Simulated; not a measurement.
# Au2ZnNb6, a composed functional: a self-consistent calculation at fixed positions

Program: an electronic-structure code (development build), plane waves with its own PAW datasets. The cell is a known structure type with other elements put in, at an estimated volume. It was generated, and needn't be a real material.

## Input

Lengths are in Å, energies in eV and positions fractional. Keys for the starting density, mixing and convergence are left out.

```yaml
crystal:
  lattice:
    - [0.0, 5.02585, 0.0]
    - [4.626595, -2.512925, 0.0]
    - [1.200895, 0.0, -8.469695]
  atoms:
    - { symbol: Au, position: [0.14474, 0.28948, 0.75097] }
    - { symbol: Au, position: [0.85526, 0.71052, 0.24903] }
    - { symbol: Zn, position: [0.0, 0.0, 0.0] }
    - { symbol: Nb, position: [0.4703, 0.9406, 0.7247] }
    - { symbol: Nb, position: [0.5297, 0.0594, 0.2753] }
    - { symbol: Nb, position: [0.2926, 0.5852, 0.0705] }
    - { symbol: Nb, position: [0.7074, 0.4148, 0.9295] }
    - { symbol: Nb, position: [0.1736, 0.3472, 0.4092] }
    - { symbol: Nb, position: [0.8264, 0.6528, 0.5908] }
kpoints:
  mp_grid: { grid: [3, 3, 1], shift: [0, 0, 0] }
magnetization:
  spin_polarized: false
scf:
  occupations: { method: fermi_dirac }
hamiltonian:
  pseudopotentials: { kind: paw }
  xc:
    exchange: hjs_pbesol
    correlation: pbesol
    exx: { coeff: 0.246, omega: 0.266 }
basis:
  ecutwfc: 420
```

## Result

The hybrid ran on the mesh above. Its free energy and density were then corrected to a 4×4×2 mesh, by adding the change that a PBEsol run showed between the two meshes.

- Free energy: -56454.0573 eV per cell, -6272.6730 eV per atom (its zero depends on the PAW datasets)
- Valence electrons: 128
- k-points at the start of the run: 4
- Spin: not polarised

Electrons near each atom are the smooth valence density's integral over a sphere (radii in Å: Au 1.40, Zn 1.40, Nb 1.40). The spheres may overlap, only waves up to 11 Å⁻¹ are summed, and the values aren't ionic charges.

| Atom | Electrons |
|---|---|
| Au 1 | 17.96 |
| Au 2 | 17.96 |
| Zn 3 | 11.59 |
| Nb 4 | 10.88 |
| Nb 5 | 10.88 |
| Nb 6 | 11.12 |
| Nb 7 | 11.12 |
| Nb 8 | 10.93 |
| Nb 9 | 10.93 |

Long-wave Fourier components of the smooth valence density, as its integral over the cell times exp(-iG·r), in electrons:

| h k l | d, Å | Re | Im |
|---|---|---|---|
| 0 0 1 | 8.470 | 9.35 | 0.00 |
| 0 1 0 | 4.581 | -7.04 | 0.00 |
| 1 0 0 | 4.406 | 13.8 | 0.00 |
| 1 -1 0 | 4.406 | 13.8 | 0.00 |
| 0 1 1 | 4.289 | 19.8 | 0.00 |
| 0 0 2 | 4.235 | -17.8 | 0.00 |
| 1 0 1 | 4.022 | 11.8 | 0.00 |
| 1 -1 -1 | 4.022 | 11.8 | 0.00 |
| 0 1 -1 | 3.812 | -15.3 | 0.00 |
| 1 0 -1 | 3.805 | -8.35 | 0.00 |
| 1 -1 1 | 3.805 | -8.35 | 0.00 |
| 0 1 2 | 3.353 | 9.39 | 0.00 |
| 1 0 2 | 3.162 | 7.31 | 0.00 |
| 1 -1 -2 | 3.162 | 7.31 | 0.00 |

This state isn't known to be the ground state.
